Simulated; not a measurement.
# K2CrO5, PBE with spin-orbit coupling: a self-consistent calculation at fixed positions

Program: an electronic-structure code (development build), plane waves with its own PAW datasets. The cell is a known structure type with other elements put in, at an estimated volume. It was generated, and needn't be a real material.

## Input

Lengths are in Å, energies in eV and positions fractional. Keys for the starting density, mixing and convergence are left out.

```yaml
crystal:
  lattice:
    - [5.561818, 0.0, 0.0]
    - [0.0, 5.561818, 0.0]
    - [0.0, 0.0, 3.44898]
  atoms:
    - { symbol: K, position: [0.0, 0.5, 0.5] }
    - { symbol: K, position: [0.5, 0.0, 0.5] }
    - { symbol: Cr, position: [0.0, 0.0, 0.0], spin: 3, spin_axis: [0.0, 0.0, 1.0] }
    - { symbol: O, position: [0.0, 0.0, 0.5] }
    - { symbol: O, position: [0.219, 0.219, 0.0] }
    - { symbol: O, position: [0.781, 0.219, 0.0] }
    - { symbol: O, position: [0.781, 0.781, 0.0] }
    - { symbol: O, position: [0.219, 0.781, 0.0] }
kpoints:
  mp_grid: { grid: [3, 3, 5], shift: [0.0, 0.0, 0.0] }
magnetization:
  noncollinear: true
  spin_orbit: true
scf:
  occupations: { method: fermi_dirac, width: 0.0825 }
hamiltonian:
  pseudopotentials: { kind: paw_fr }
  xc: pbe
basis:
  ecutwfc: 420
```

## Result

- Free energy: -9286.4724 eV per cell, -1160.8090 eV per atom (its zero depends on the PAW datasets)
- Energy extrapolated to zero smearing: -9286.4299 eV per cell
- Valence electrons: 62
- k-points at the start of the run: 9
- Spin: spinor wavefunctions
- Total spin moment of the cell: about (0.0, 0.0, -2.0) μB

Electrons near each atom are the smooth valence density's integral over a sphere (radii in Å: K 1.40, Cr 1.40, O 0.95). The spheres may overlap, only waves up to 11 Å⁻¹ are summed, and the values aren't ionic charges. The spin moments are the program's own, under a smooth weight round each atom that overlaps its neighbours', so an atom can show some of a neighbour's spin and they needn't add up to the total.

| Atom | Electrons | Spin moment (x, y, z), μB |
|---|---|---|
| K 1 | 7.97 | 0.00, 0.00, -0.02 |
| K 2 | 7.97 | 0.00, 0.00, -0.02 |
| Cr 3 | 17.46 | 0.00, 0.00, 0.06 |
| O 4 | 5.83 | 0.00, 0.00, -0.21 |
| O 5 | 5.60 | 0.00, 0.00, -0.43 |
| O 6 | 5.60 | 0.00, 0.00, -0.43 |
| O 7 | 5.60 | 0.00, 0.00, -0.43 |
| O 8 | 5.60 | 0.00, 0.00, -0.43 |

Long-wave Fourier components of the smooth valence density, as its integral over the cell times exp(-iG·r), in electrons:

| h k l | d, Å | Re | Im |
|---|---|---|---|
| 0 1 0 | 5.562 | 21.8 | 0.00 |
| 1 0 0 | 5.562 | 21.8 | 0.00 |
| 1 1 0 | 3.933 | 4.01 | 0.00 |
| 1 -1 0 | 3.933 | 4.01 | 0.00 |
| 0 0 1 | 3.449 | 13.1 | 0.00 |
| 0 1 1 | 2.931 | 7.94 | 0.00 |
| 0 1 -1 | 2.931 | 7.94 | 0.00 |
| 1 0 1 | 2.931 | 7.94 | 0.00 |
| 1 0 -1 | 2.931 | 7.94 | 0.00 |
| 0 2 0 | 2.781 | 6.75 | 0.00 |
| 2 0 0 | 2.781 | 6.75 | 0.00 |
| 1 1 1 | 2.593 | 13.6 | 0.00 |
| 1 1 -1 | 2.593 | 13.6 | 0.00 |
| 1 -1 1 | 2.593 | 13.6 | 0.00 |

This state isn't known to be the ground state.
